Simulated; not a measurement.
# Si4B6, a composed functional: a self-consistent calculation at fixed positions

Program: an electronic-structure code (development build), plane waves with its own PAW datasets. The cell is a known structure type with other elements put in, then strained and with its atoms displaced. It was generated, and needn't be a real material.

## Input

Lengths are in Å, energies in eV and positions fractional. Keys for the starting density, mixing and convergence are left out.

```yaml
crystal:
  lattice:
    - [1.515371, 2.569044, 0.050852]
    - [-1.484609, 2.551284, 0.088813]
    - [-0.167425, 0.355631, 13.466181]
  atoms:
    - { symbol: Si, position: [0.337055, 0.303946, 0.139536] }
    - { symbol: Si, position: [0.673281, 0.661744, 0.639185] }
    - { symbol: Si, position: [0.315662, 0.288694, 0.365564] }
    - { symbol: Si, position: [0.697651, 0.648472, 0.856211] }
    - { symbol: B, position: [0.30747, 0.317268, 0.966248] }
    - { symbol: B, position: [0.588505, 0.689312, 0.473223] }
    - { symbol: B, position: [0.314383, 0.337906, 0.522331] }
    - { symbol: B, position: [0.727967, 0.594827, 0.022089] }
    - { symbol: B, position: [0.361049, 0.350698, 0.749271] }
    - { symbol: B, position: [0.650918, 0.727789, 0.243678] }
kpoints:
  mp_grid: { grid: [7, 7, 2], shift: [0.0, 0.0, 0.5] }
magnetization:
  spin_polarized: false
scf:
  occupations: { method: gaussian, width: 0.0137 }
  lower_state_search: "off"
hamiltonian:
  pseudopotentials: { kind: paw }
  xc: { exchange: b88, correlation: pbe }
basis:
  ecutwfc: 420
```

## Result

- Free energy: -3485.2304 eV per cell, -348.5230 eV per atom (its zero depends on the PAW datasets)
- Energy extrapolated to zero smearing: -3485.2302 eV per cell
- Valence electrons: 34
- k-points at the start of the run: 49
- Spin: not polarised

Electrons near each atom are the smooth valence density's integral over a sphere (radii in Å: Si 1.40, B 1.15). The spheres may overlap, only waves up to 11 Å⁻¹ are summed, and the values aren't ionic charges.

| Atom | Electrons |
|---|---|
| Si 1 | 3.63 |
| Si 2 | 3.57 |
| Si 3 | 3.62 |
| Si 4 | 3.67 |
| B 5 | 3.11 |
| B 6 | 3.24 |
| B 7 | 3.18 |
| B 8 | 3.07 |
| B 9 | 2.79 |
| B 10 | 2.73 |

Long-wave Fourier components of the smooth valence density, as its integral over the cell times exp(-iG·r), in electrons:

| h k l | d, Å | Re | Im |
|---|---|---|---|
| 0 0 1 | 13.448 | -0.10 | 0.27 |
| 0 0 2 | 6.724 | 2.40 | 0.27 |
| 0 0 3 | 4.483 | -0.61 | -0.11 |
| 0 0 4 | 3.362 | 3.32 | 0.89 |
| 0 0 5 | 2.690 | 0.20 | 0.12 |
| 1 0 0 | 2.602 | -4.25 | -0.32 |
| 0 1 0 | 2.573 | -3.99 | -0.27 |
| 1 1 0 | 2.557 | -4.42 | -0.27 |
| 1 0 1 | 2.557 | 1.46 | 0.62 |
| 1 0 -1 | 2.552 | 0.30 | 0.52 |
| 0 1 1 | 2.550 | 0.39 | -1.18 |
| 1 1 1 | 2.538 | -1.31 | 0.55 |
| 0 1 -1 | 2.504 | -1.26 | 0.35 |
| 1 1 -1 | 2.488 | 0.56 | -0.51 |

This state isn't known to be the ground state.
